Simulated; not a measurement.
# Tb2Si2O8, PBE: a self-consistent calculation at fixed positions

Program: an electronic-structure code (development build), plane waves with its own PAW datasets. The cell is a known structure type with other elements put in, then strained and with its atoms displaced. It was generated, and needn't be a real material.

## Input

Lengths are in Å, energies in eV and positions fractional. Keys for the starting density, mixing and convergence are left out.

```yaml
crystal:
  lattice:
    - [-3.414871, 3.436669, 3.169094]
    - [3.441079, -3.307101, 3.054937]
    - [3.556816, 3.449046, -3.025992]
  atoms:
    - { symbol: Tb, position: [0.875714, 0.128683, 0.751105] }
    - { symbol: Tb, position: [0.120023, 0.87448, 0.25221] }
    - { symbol: Si, position: [0.631431, 0.385901, 0.258458] }
    - { symbol: Si, position: [0.376507, 0.621046, 0.75033] }
    - { symbol: O, position: [0.263086, 0.200678, 0.070489] }
    - { symbol: O, position: [0.189988, 0.62125, 0.927831] }
    - { symbol: O, position: [0.636803, 0.200735, 0.439777] }
    - { symbol: O, position: [0.195199, 0.261364, 0.568579] }
    - { symbol: O, position: [0.73438, 0.809095, 0.938064] }
    - { symbol: O, position: [0.797472, 0.731093, 0.431823] }
    - { symbol: O, position: [0.366505, 0.807195, 0.562459] }
    - { symbol: O, position: [0.800021, 0.372993, 0.065143] }
kpoints:
  mp_grid: { grid: [4, 4, 4], shift: [0.5, 0.0, 0.5] }
magnetization:
  spin_polarized: false
scf:
  occupations: { method: fermi_dirac }
  lower_state_search: "off"
hamiltonian:
  pseudopotentials: { kind: paw }
  xc: pbe
basis:
  ecutwfc: 420
```

## Result

- Free energy: -25700.5258 eV per cell, -2141.7105 eV per atom (its zero depends on the PAW datasets)
- Energy extrapolated to zero smearing: -25699.7891 eV per cell
- Valence electrons: 94
- k-points at the start of the run: 32
- Spin: not polarised

Electrons near each atom are the smooth valence density's integral over a sphere (radii in Å: Tb 1.40, Si 1.40, O 0.95). The spheres may overlap, only waves up to 11 Å⁻¹ are summed, and the values aren't ionic charges.

| Atom | Electrons |
|---|---|
| Tb 1 | 16.95 |
| Tb 2 | 16.94 |
| Si 3 | 6.37 |
| Si 4 | 6.11 |
| O 5 | 5.71 |
| O 6 | 5.73 |
| O 7 | 5.77 |
| O 8 | 5.75 |
| O 9 | 5.75 |
| O 10 | 5.79 |
| O 11 | 5.75 |
| O 12 | 5.74 |

Long-wave Fourier components of the smooth valence density, as its integral over the cell times exp(-iG·r), in electrons:

| h k l | d, Å | Re | Im |
|---|---|---|---|
| 0 0 1 | 5.006 | -0.38 | 0.03 |
| 1 -1 0 | 4.807 | 0.19 | 0.09 |
| 1 0 0 | 4.711 | 17.5 | 0.64 |
| 0 1 0 | 4.664 | 16.0 | -0.50 |
| 1 0 -1 | 4.631 | 16.3 | 0.39 |
| 0 1 -1 | 4.521 | -17.7 | -0.12 |
| 1 -1 -1 | 3.497 | 34.9 | 1.85 |
| 1 -1 1 | 3.438 | -33.8 | -0.44 |
| 1 1 -1 | 3.110 | -0.87 | 0.71 |
| 0 1 1 | 2.853 | 4.63 | -0.26 |
| 1 0 1 | 2.848 | -3.65 | 0.18 |
| 1 0 -2 | 2.795 | -4.80 | 0.13 |
| 2 -1 0 | 2.766 | -3.93 | -0.56 |
| 2 -1 -1 | 2.764 | 4.58 | 0.54 |

This state isn't known to be the ground state.
